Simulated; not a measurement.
# KGdS2, PBE: a self-consistent calculation at fixed positions

Program: an electronic-structure code (development build), plane waves with its own PAW datasets. The cell is a known structure type with other elements put in, at an estimated volume. It was generated, and needn't be a real material.

## Input

Lengths are in Å, energies in eV and positions fractional. Keys for the starting density, mixing and convergence are left out.

```yaml
crystal:
  lattice:
    - [2.01796607, 3.49521538, 0.0]
    - [-2.01796607, 3.49521538, 0.0]
    - [-2.01796607, 1.16506876, 7.85534729]
  atoms:
    - { symbol: K, position: [0.0, 0.0, 0.0] }
    - { symbol: Gd, position: [0.5, 0.0, 0.5], spin: 7, spin_axis: [1.0, 0.0, 0.0] }
    - { symbol: S, position: [0.2336, 0.5328, 0.7008] }
    - { symbol: S, position: [0.7664, 0.4672, 0.2992] }
kpoints:
  mp_grid: { grid: [5, 5, 3], shift: [0.0, 0.5, 0.0] }
magnetization:
  noncollinear: true
  spin_orbit: false
  spin_spiral: { q: [-0.487, -0.071, -0.397] }
scf:
  occupations: { method: fermi_dirac, width: 0.0151 }
hamiltonian:
  pseudopotentials: { kind: paw }
  xc: pbe
basis:
  ecutwfc: 420
```

## Result

- Free energy: -12681.6393 eV per cell, -3170.4098 eV per atom (its zero depends on the PAW datasets)
- Energy extrapolated to zero smearing: -12681.6393 eV per cell
- Valence electrons: 39
- k-points at the start of the run: 38
- Spin: spinor wavefunctions

Electrons near each atom are the smooth valence density's integral over a sphere (radii in Å: K 1.40, Gd 1.40, S 1.32). The spheres may overlap, only waves up to 11 Å⁻¹ are summed, and the values aren't ionic charges. The spin moments are the program's own, under a smooth weight round each atom that overlaps its neighbours', so an atom can show some of a neighbour's spin and they needn't add up to the total. Each is in the spiral's frame at its atom.

| Atom | Electrons | Spin moment (x, y, z), μB |
|---|---|---|
| K 1 | 7.83 | 0.00, 0.00, 0.00 |
| Gd 2 | 15.63 | 6.64, 0.00, 0.00 |
| S 3 | 5.36 | 0.00, 0.00, 0.00 |
| S 4 | 5.36 | 0.00, 0.00, 0.00 |

Long-wave Fourier components of the smooth valence density, as its integral over the cell times exp(-iG·r), in electrons:

| h k l | d, Å | Re | Im |
|---|---|---|---|
| 0 0 1 | 7.855 | -11.5 | 0.00 |
| 0 0 2 | 3.928 | 12.3 | 0.00 |
| 0 1 1 | 3.457 | -5.18 | 0.00 |
| 1 0 0 | 3.457 | -5.18 | 0.00 |
| 1 1 0 | 3.457 | -5.18 | 0.00 |
| 0 1 0 | 3.351 | 10.6 | 0.00 |
| 1 0 -1 | 3.351 | 10.6 | 0.00 |
| 1 1 1 | 3.351 | 10.6 | 0.00 |
| 0 1 2 | 3.006 | 20.4 | 0.00 |
| 1 0 1 | 3.006 | 20.4 | 0.00 |
| 1 1 -1 | 3.006 | 20.4 | 0.00 |
| 0 1 -1 | 2.808 | -2.72 | 0.00 |
| 1 0 -2 | 2.808 | -2.72 | 0.00 |
| 1 1 2 | 2.808 | -2.72 | 0.00 |

This state isn't known to be the ground state.
